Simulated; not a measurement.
# Pb2F2Br2, a composed functional: a self-consistent calculation at fixed positions

Program: an electronic-structure code (development build), plane waves with its own PAW datasets. The cell is strained, with displaced atoms. It was generated, and needn't be a real material.

## Input

Lengths are in Å, energies in eV and positions fractional. Keys for the starting density, mixing and convergence are left out.

```yaml
crystal:
  lattice:
    - [4.073415, 0.040478, 0.078695]
    - [0.040478, 4.170296, 0.073364]
    - [0.142894, 0.133213, 7.700998]
  atoms:
    - { symbol: Pb, position: [0.000673, 0.5157, 0.194603] }
    - { symbol: Pb, position: [0.489907, 0.005971, 0.800124] }
    - { symbol: F, position: [0.003957, 0.007848, 0.008832] }
    - { symbol: F, position: [0.491822, 0.49232, 0.002325] }
    - { symbol: Br, position: [0.996647, 0.486264, 0.648996] }
    - { symbol: Br, position: [0.49521, 0.011985, 0.350206] }
kpoints:
  mp_grid: { grid: [5, 4, 3], shift: [0.0, 0.5, 0.0] }
magnetization:
  spin_polarized: false
scf:
  occupations: { method: fermi_dirac }
  lower_state_search: "off"
hamiltonian:
  pseudopotentials: { kind: paw }
  xc: { exchange: b88, correlation: lyp }
basis:
  ecutwfc: 420
```

## Result

- Free energy: -31084.8826 eV per cell, -5180.8138 eV per atom (its zero depends on the PAW datasets)
- Energy extrapolated to zero smearing: -31084.8826 eV per cell
- Valence electrons: 56
- k-points at the start of the run: 30
- Spin: not polarised

Electrons near each atom are the smooth valence density's integral over a sphere (radii in Å: Pb 1.40, F 0.96, Br 1.40). The spheres may overlap, only waves up to 11 Å⁻¹ are summed, and the values aren't ionic charges.

| Atom | Electrons |
|---|---|
| Pb 1 | 11.78 |
| Pb 2 | 11.76 |
| F 3 | 6.68 |
| F 4 | 6.68 |
| Br 5 | 6.11 |
| Br 6 | 6.12 |

Long-wave Fourier components of the smooth valence density, as its integral over the cell times exp(-iG·r), in electrons:

| h k l | d, Å | Re | Im |
|---|---|---|---|
| 0 0 1 | 7.693 | 14.3 | -0.39 |
| 0 1 0 | 4.168 | 0.05 | -0.76 |
| 1 0 0 | 4.071 | 0.02 | -1.13 |
| 0 0 2 | 3.847 | -4.81 | -1.33 |
| 0 1 1 | 3.719 | 0.88 | 10.1 |
| 1 0 1 | 3.655 | 0.59 | -11.2 |
| 0 1 -1 | 3.613 | -1.39 | -10.0 |
| 1 0 -1 | 3.544 | -0.06 | 9.83 |
| 1 1 0 | 2.940 | -9.23 | 0.51 |
| 1 -1 0 | 2.885 | -8.79 | -1.34 |
| 0 1 2 | 2.876 | 0.17 | 12.6 |
| 1 0 2 | 2.849 | 0.60 | -14.1 |
| 1 1 1 | 2.794 | 10.2 | -0.04 |
| 0 1 -2 | 2.780 | -0.84 | -13.4 |

This state isn't known to be the ground state.
